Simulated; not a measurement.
# CaPd2Si2, PBE: a self-consistent calculation at fixed positions

Program: an electronic-structure code (development build), plane waves with its own PAW datasets. The cell is a known structure type with other elements put in, then strained and with its atoms displaced. It was generated, and needn't be a real material.

## Input

Lengths are in Å, energies in eV and positions fractional. Keys for the starting density, mixing and convergence are left out.

```yaml
crystal:
  lattice:
    - [0.067933, 4.226337, -0.02828]
    - [4.212275, 0.067933, -0.025815]
    - [2.170043, 2.179932, -4.756528]
  atoms:
    - { symbol: Ca, position: [0.034436, 0.004587, 0.989774] }
    - { symbol: Pd, position: [0.732318, 0.235558, 0.488456], spin: 1, spin_axis: [-0.87791, 0.3952, 0.27035] }
    - { symbol: Pd, position: [0.235063, 0.755151, 0.507022], spin: 1, spin_axis: [-0.79603, -0.25491, 0.54896] }
    - { symbol: Si, position: [0.364534, 0.358769, 0.304968] }
    - { symbol: Si, position: [0.625258, 0.632367, 0.717382] }
kpoints:
  mp_grid: { grid: [5, 5, 4], shift: [0.0, 0.0, 0.0] }
magnetization:
  noncollinear: true
  spin_orbit: false
scf:
  occupations: { method: fermi_dirac, width: 0.0929 }
hamiltonian:
  pseudopotentials: { kind: paw }
  xc: pbe
basis:
  ecutwfc: 420
```

## Result

- Free energy: -17036.9826 eV per cell, -3407.3965 eV per atom (its zero depends on the PAW datasets)
- Energy extrapolated to zero smearing: -17036.9552 eV per cell
- Valence electrons: 54
- k-points at the start of the run: 51
- Spin: spinor wavefunctions, with every site's spin moment under 0.01 μB

Electrons near each atom are the smooth valence density's integral over a sphere (radii in Å: Ca 1.40, Pd 1.40, Si 1.40). The spheres may overlap, only waves up to 11 Å⁻¹ are summed, and the values aren't ionic charges.

| Atom | Electrons |
|---|---|
| Ca 1 | 8.50 |
| Pd 2 | 17.83 |
| Pd 3 | 17.80 |
| Si 4 | 4.05 |
| Si 5 | 3.80 |

Long-wave Fourier components of the smooth valence density, as its integral over the cell times exp(-iG·r), in electrons:

| h k l | d, Å | Re | Im |
|---|---|---|---|
| 0 0 1 | 4.729 | -23.6 | 0.15 |
| 1 0 1 | 3.876 | 6.60 | -0.75 |
| 0 1 1 | 3.864 | 1.40 | 0.18 |
| 1 0 0 | 3.838 | 3.80 | -1.58 |
| 0 1 0 | 3.829 | 5.99 | -0.22 |
| 1 1 1 | 3.031 | -15.3 | -4.48 |
| 1 -1 0 | 2.936 | -15.4 | -2.72 |
| 1 1 2 | 2.573 | 23.9 | 2.69 |
| 1 0 2 | 2.543 | 3.39 | -0.88 |
| 0 1 2 | 2.538 | 9.38 | 0.55 |
| 1 1 0 | 2.531 | 24.2 | 1.49 |
| 1 0 -1 | 2.511 | 4.55 | -1.30 |
| 0 1 -1 | 2.509 | 5.62 | -0.34 |
| 1 -1 1 | 2.495 | 23.8 | 1.18 |

This state isn't known to be the ground state.
